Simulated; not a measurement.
# Zn3Sm2, PBE: a self-consistent calculation at fixed positions

Program: an electronic-structure code (development build), plane waves with its own PAW datasets. The cell is a known structure type with other elements put in, at an estimated volume. It was generated, and needn't be a real material.

## Input

Lengths are in Å, energies in eV and positions fractional. Keys for the starting density, mixing and convergence are left out.

```yaml
crystal:
  lattice:
    - [4.296818, 0.0, 0.0]
    - [-2.148409, 3.721156, 0.0]
    - [0.0, 0.0, 6.665663]
  atoms:
    - { symbol: Zn, position: [0.3333, 0.6667, 0.63] }
    - { symbol: Zn, position: [0.6667, 0.3333, 0.37] }
    - { symbol: Zn, position: [0.0, 0.0, 0.0] }
    - { symbol: Sm, position: [0.3333, 0.6667, 0.235] }
    - { symbol: Sm, position: [0.6667, 0.3333, 0.765] }
kpoints:
  mp_grid: { grid: [5, 5, 3], shift: [0.0, 0.0, 0.0] }
magnetization:
  spin_polarized: false
scf:
  occupations: { method: fermi_dirac }
  lower_state_search: "off"
hamiltonian:
  pseudopotentials: { kind: paw }
  xc: pbe
basis:
  ecutwfc: 420
```

## Result

- Free energy: -26435.3616 eV per cell, -5287.0723 eV per atom (its zero depends on the PAW datasets)
- Energy extrapolated to zero smearing: -26434.5925 eV per cell
- Valence electrons: 68
- k-points at the start of the run: 24
- Spin: not polarised

Electrons near each atom are the smooth valence density's integral over a sphere (radii in Å: Zn 1.40, Sm 1.40). The spheres may overlap, only waves up to 11 Å⁻¹ are summed, and the values aren't ionic charges.

| Atom | Electrons |
|---|---|
| Zn 1 | 11.55 |
| Zn 2 | 11.55 |
| Zn 3 | 11.32 |
| Sm 4 | 13.91 |
| Sm 5 | 13.91 |

Long-wave Fourier components of the smooth valence density, as its integral over the cell times exp(-iG·r), in electrons:

| h k l | d, Å | Re | Im |
|---|---|---|---|
| 0 0 1 | 6.666 | -1.53 | 0.00 |
| 1 0 0 | 3.721 | -10.4 | 0.00 |
| 0 1 0 | 3.721 | -10.4 | 0.00 |
| 1 -1 0 | 3.721 | -10.4 | 0.00 |
| 0 0 2 | 3.333 | -10.8 | 0.00 |
| 1 0 1 | 3.249 | 8.99 | 0.00 |
| 1 0 -1 | 3.249 | 18.8 | 0.00 |
| 0 1 1 | 3.249 | 18.8 | 0.00 |
| 0 1 -1 | 3.249 | 8.99 | 0.00 |
| 1 -1 1 | 3.249 | 18.8 | 0.00 |
| 1 -1 -1 | 3.249 | 9.00 | 0.00 |
| 1 0 2 | 2.483 | -0.21 | 0.00 |
| 1 0 -2 | 2.483 | 30.0 | 0.00 |
| 0 1 2 | 2.483 | 30.0 | 0.00 |

This state isn't known to be the ground state.
